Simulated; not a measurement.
# C6Cu3AlBa2, revPBE: a self-consistent calculation at fixed positions

Program: an electronic-structure code (development build), plane waves with its own PAW datasets. The cell is a known structure type with other elements put in, at an estimated volume. It was generated, and needn't be a real material.

## Input

Lengths are in Å, energies in eV and positions fractional. Keys for the starting density, mixing and convergence are left out.

```yaml
crystal:
  lattice:
    - [3.75506734, 0.0, 0.0]
    - [0.0, 3.75506734, 0.0]
    - [0.0, 0.0, 11.57940428]
  atoms:
    - { symbol: C, position: [0.0, 0.0, 0.1521] }
    - { symbol: C, position: [0.0, 0.0, 0.8479] }
    - { symbol: Cu, position: [0.0, 0.0, 0.3636] }
    - { symbol: Cu, position: [0.0, 0.0, 0.6364] }
    - { symbol: Al, position: [0.5, 0.5, 0.5] }
    - { symbol: Ba, position: [0.5, 0.5, 0.1957] }
    - { symbol: Ba, position: [0.5, 0.5, 0.8043] }
    - { symbol: Cu, position: [0.0, 0.0, 0.0] }
    - { symbol: C, position: [0.0, 0.5, 0.3816] }
    - { symbol: C, position: [0.5, 0.0, 0.3816] }
    - { symbol: C, position: [0.0, 0.5, 0.6184] }
    - { symbol: C, position: [0.5, 0.0, 0.6184] }
kpoints:
  mp_grid: { grid: [5, 5, 2], shift: [0.0, 0.0, 0.0] }
magnetization:
  spin_polarized: false
scf:
  occupations: { method: fermi_dirac }
  lower_state_search: "off"
hamiltonian:
  pseudopotentials: { kind: paw }
  xc: revpbe
total_charge: -2
basis:
  ecutwfc: 420
```

## Result

- Free energy: -33810.4672 eV per cell, -2817.5389 eV per atom (its zero depends on the PAW datasets)
- Energy extrapolated to zero smearing: -33810.3622 eV per cell
- Valence electrons: 106
- k-points at the start of the run: 12
- Spin: not polarised

Electrons near each atom are the smooth valence density's integral over a sphere (radii in Å: C 1.06, Cu 1.40, Al 1.40, Ba 1.40). The spheres may overlap, only waves up to 11 Å⁻¹ are summed, and the values aren't ionic charges.

| Atom | Electrons |
|---|---|
| C 1 | 3.78 |
| C 2 | 3.78 |
| Cu 3 | 19.88 |
| Cu 4 | 19.88 |
| Al 5 | 2.46 |
| Ba 6 | 7.65 |
| Ba 7 | 7.65 |
| Cu 8 | 19.49 |
| C 9 | 3.75 |
| C 10 | 3.75 |
| C 11 | 3.75 |
| C 12 | 3.75 |

Long-wave Fourier components of the smooth valence density, as its integral over the cell times exp(-iG·r), in electrons:

| h k l | d, Å | Re | Im |
|---|---|---|---|
| 0 0 1 | 11.579 | -9.16 | 0.00 |
| 0 0 2 | 5.790 | 1.85 | 0.00 |
| 0 0 3 | 3.860 | 34.4 | 0.00 |
| 0 1 0 | 3.755 | 42.6 | 0.00 |
| 1 0 0 | 3.755 | 42.6 | 0.00 |
| 0 1 1 | 3.572 | -3.59 | 0.00 |
| 0 1 -1 | 3.572 | -3.59 | 0.00 |
| 1 0 1 | 3.572 | -3.59 | 0.00 |
| 1 0 -1 | 3.572 | -3.59 | 0.00 |
| 0 1 2 | 3.151 | 14.2 | 0.00 |
| 0 1 -2 | 3.151 | 14.2 | 0.00 |
| 1 0 2 | 3.151 | 14.2 | 0.00 |
| 1 0 -2 | 3.151 | 14.2 | 0.00 |
| 0 0 4 | 2.895 | -23.9 | 0.00 |

This state isn't known to be the ground state.
